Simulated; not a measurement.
# Co2Cl4, PBE +U: a self-consistent calculation at fixed positions

Program: an electronic-structure code (development build), plane waves with its own PAW datasets. The cell matches entry 9009126 of the Crystallography Open Database, at 0.990 times its volume per atom.

## Input

Lengths are in Å, energies in eV and positions fractional. Keys for the starting density, mixing and convergence are left out.

```yaml
crystal:
  lattice:
    - [0.0, 2.03942233, 11.58196368]
    - [3.53239925, 0.0, 0.0]
    - [0.0, -2.0394323, 5.79098184]
  atoms:
    - { symbol: Co, position: [0.0, 0.0, 0.0], spin: 3.0 }
    - { symbol: Co, position: [0.5, 0.5, 0.0], spin: 3.0 }
    - { symbol: Cl, position: [0.25, 0.0, 0.25] }
    - { symbol: Cl, position: [0.75, 0.5, 0.25] }
    - { symbol: Cl, position: [0.25, 0.5, 0.75] }
    - { symbol: Cl, position: [0.75, 0.0, 0.75] }
kpoints:
  mp_grid: { grid: [3, 5, 6], shift: [0.0, 0.0, 0.0] }
magnetization:
  spin_polarized: true
scf:
  occupations: { method: tetrahedron }
hamiltonian:
  pseudopotentials: { kind: paw }
  xc: pbe
  hubbard:
    projectors: all-electron-ortho-atomic
    sites: [{ species: Co, l: d, u_eff: 2.46 }]
basis:
  ecutwfc: 420
```

## Result

- Free energy: -14572.4702 eV per cell, -2428.7450 eV per atom (its zero depends on the PAW datasets)
- Valence electrons: 62
- k-points at the start of the run: 30
- Spin: collinear
- Total spin moment of the cell: about 6.0 μB

Electrons near each atom are the smooth valence density's integral over a sphere (radii in Å: Co 1.39, Cl 1.28). The spheres may overlap, only waves up to 11 Å⁻¹ are summed, and the values aren't ionic charges. The spin moments are the program's own, from other spheres that don't overlap.

| Atom | Electrons | Spin moment, μB |
|---|---|---|
| Co 1 | 16.01 | 2.62 |
| Co 2 | 16.01 | 2.62 |
| Cl 3 | 6.23 | 0.13 |
| Cl 4 | 6.23 | 0.13 |
| Cl 5 | 6.23 | 0.13 |
| Cl 6 | 6.23 | 0.13 |

Long-wave Fourier components of the smooth valence density, as its integral over the cell times exp(-iG·r), in electrons:

| h k l | d, Å | Re | Im |
|---|---|---|---|
| 2 0 1 | 5.791 | 30.6 | 0.00 |
| 1 1 0 | 3.013 | 24.8 | 0.00 |
| 1 -1 0 | 3.013 | 24.8 | 0.00 |
| 0 0 1 | 3.013 | 24.8 | 0.00 |
| 4 0 2 | 2.896 | 11.2 | 0.00 |
| 1 1 1 | 2.885 | 11.1 | 0.00 |
| 1 -1 1 | 2.885 | 11.1 | 0.00 |
| 2 0 0 | 2.885 | 11.1 | 0.00 |
| 3 1 1 | 2.501 | 32.7 | 0.00 |
| 3 -1 1 | 2.501 | 32.7 | 0.00 |
| 2 0 2 | 2.501 | 32.7 | 0.00 |
| 3 1 2 | 2.296 | 21.2 | 0.00 |
| 3 -1 2 | 2.296 | 21.2 | 0.00 |
| 4 0 1 | 2.296 | 21.2 | 0.00 |

This state isn't known to be the ground state.
